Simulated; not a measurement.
# Br6Au2, r2SCAN: a self-consistent calculation at fixed positions

Program: an electronic-structure code (development build), plane waves with its own PAW datasets. The cell is a known structure type with other elements put in, then strained and with its atoms displaced. It was generated, and needn't be a real material.

## Input

Lengths are in Å, energies in eV and positions fractional. Keys for the starting density, mixing and convergence are left out.

```yaml
crystal:
  lattice:
    - [6.234722, 0.073222, -0.076227]
    - [3.053553, -5.43534, -0.247291]
    - [2.084289, -0.205186, -5.979519]
  atoms:
    - { symbol: Br, position: [0.421162, 0.643167, 0.225382] }
    - { symbol: Br, position: [0.927155, 0.655003, 0.768564] }
    - { symbol: Br, position: [0.586989, 0.347274, 0.765869] }
    - { symbol: Br, position: [0.07144, 0.35637, 0.220426] }
    - { symbol: Au, position: [0.169041, 0.672427, 0.002181] }
    - { symbol: Au, position: [0.841984, 0.321787, 0.997691] }
    - { symbol: Br, position: [0.231548, 0.004362, 0.770768] }
    - { symbol: Br, position: [0.765285, 0.001913, 0.221759] }
kpoints:
  mp_grid: { grid: [4, 4, 3], shift: [0.0, 0.5, 0.0] }
magnetization:
  spin_polarized: false
scf:
  occupations: { method: gaussian, width: 0.0376 }
  lower_state_search: "off"
hamiltonian:
  pseudopotentials: { kind: paw }
  xc: r2scan
basis:
  ecutwfc: 500
```

## Result

- Free energy: -43082.0209 eV per cell, -5385.2526 eV per atom (its zero depends on the PAW datasets)
- Energy extrapolated to zero smearing: -43082.0162 eV per cell
- Valence electrons: 80
- k-points at the start of the run: 24
- Spin: not polarised

Electrons near each atom are the smooth valence density's integral over a sphere (radii in Å: Br 1.40, Au 1.40). The spheres may overlap, only waves up to 11 Å⁻¹ are summed, and the values aren't ionic charges.

| Atom | Electrons |
|---|---|
| Br 1 | 6.23 |
| Br 2 | 6.19 |
| Br 3 | 6.19 |
| Br 4 | 6.29 |
| Au 5 | 18.25 |
| Au 6 | 18.25 |
| Br 7 | 6.26 |
| Br 8 | 6.28 |

Long-wave Fourier components of the smooth valence density, as its integral over the cell times exp(-iG·r), in electrons:

| h k l | d, Å | Re | Im |
|---|---|---|---|
| 0 0 1 | 5.940 | 37.7 | 0.17 |
| 0 1 0 | 5.459 | -16.5 | -0.45 |
| 1 0 0 | 5.267 | 17.7 | -0.27 |
| 1 1 0 | 5.061 | 18.0 | 0.07 |
| 1 1 1 | 4.697 | 17.7 | -0.22 |
| 1 0 1 | 4.609 | 16.1 | -0.34 |
| 0 1 1 | 4.183 | -12.7 | 0.14 |
| 0 1 -1 | 3.874 | -13.1 | -0.67 |
| 1 0 -1 | 3.499 | 13.7 | -0.65 |
| 1 1 -1 | 3.344 | 12.1 | -0.23 |
| 1 -1 0 | 3.159 | -23.9 | 1.21 |
| 2 1 1 | 3.078 | 21.6 | -1.21 |
| 1 1 2 | 3.039 | 12.5 | -0.36 |
| 1 2 0 | 3.027 | -23.4 | -0.15 |

This state isn't known to be the ground state.
